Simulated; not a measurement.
# Rh2, PBE: a self-consistent calculation at fixed positions

Program: an electronic-structure code (development build), plane waves with its own PAW datasets. The cell is a known structure type with other elements put in, then strained and with its atoms displaced. It was generated, and needn't be a real material.

## Input

Lengths are in Å, energies in eV and positions fractional. Keys for the starting density, mixing and convergence are left out.

```yaml
crystal:
  lattice:
    - [2.685718, -0.031244, 0.030208]
    - [-1.369912, 2.27148, -0.078281]
    - [0.047834, -0.115519, 4.075619]
  atoms:
    - { symbol: Rh, position: [0.322372, 0.639616, 0.248102] }
    - { symbol: Rh, position: [0.664882, 0.338204, 0.744327] }
kpoints:
  mp_grid: { grid: [8, 8, 5], shift: [0.5, 0.5, 0.5] }
magnetization:
  spin_polarized: false
scf:
  occupations: { method: gaussian, width: 0.1741 }
  lower_state_search: "off"
hamiltonian:
  pseudopotentials: { kind: paw }
  xc: pbe
basis:
  ecutwfc: 420
```

## Result

- Free energy: -12805.1618 eV per cell, -6402.5809 eV per atom (its zero depends on the PAW datasets)
- Energy extrapolated to zero smearing: -12805.1411 eV per cell
- Valence electrons: 34
- k-points at the start of the run: 160
- Spin: not polarised

Electrons near each atom are the smooth valence density's integral over a sphere (radii in Å: Rh 1.40). The spheres may overlap, only waves up to 11 Å⁻¹ are summed, and the values aren't ionic charges.

| Atom | Electrons |
|---|---|
| Rh 1 | 16.83 |
| Rh 2 | 16.83 |

Long-wave Fourier components of the smooth valence density, as its integral over the cell times exp(-iG·r), in electrons:

| h k l | d, Å | Re | Im |
|---|---|---|---|
| 0 0 1 | 4.070 | -0.31 | -0.01 |
| 1 -1 0 | 2.330 | -7.17 | 0.21 |
| 1 0 0 | 2.284 | -7.60 | -0.30 |
| 0 1 0 | 2.253 | -9.17 | -0.64 |
| 1 -1 1 | 2.065 | 12.6 | -0.07 |
| 0 0 2 | 2.035 | -13.6 | -0.65 |
| 0 1 -1 | 2.019 | -10.8 | -0.50 |
| 1 0 -1 | 2.000 | 11.7 | 0.19 |
| 1 0 1 | 1.983 | -11.4 | -0.73 |
| 1 -1 -1 | 1.981 | -11.7 | 0.62 |
| 0 1 1 | 1.926 | 10.2 | 0.95 |
| 1 -1 2 | 1.570 | 3.49 | 0.06 |
| 0 1 -2 | 1.554 | 4.95 | 0.11 |
| 1 0 -2 | 1.527 | 3.58 | -0.03 |

This state isn't known to be the ground state.
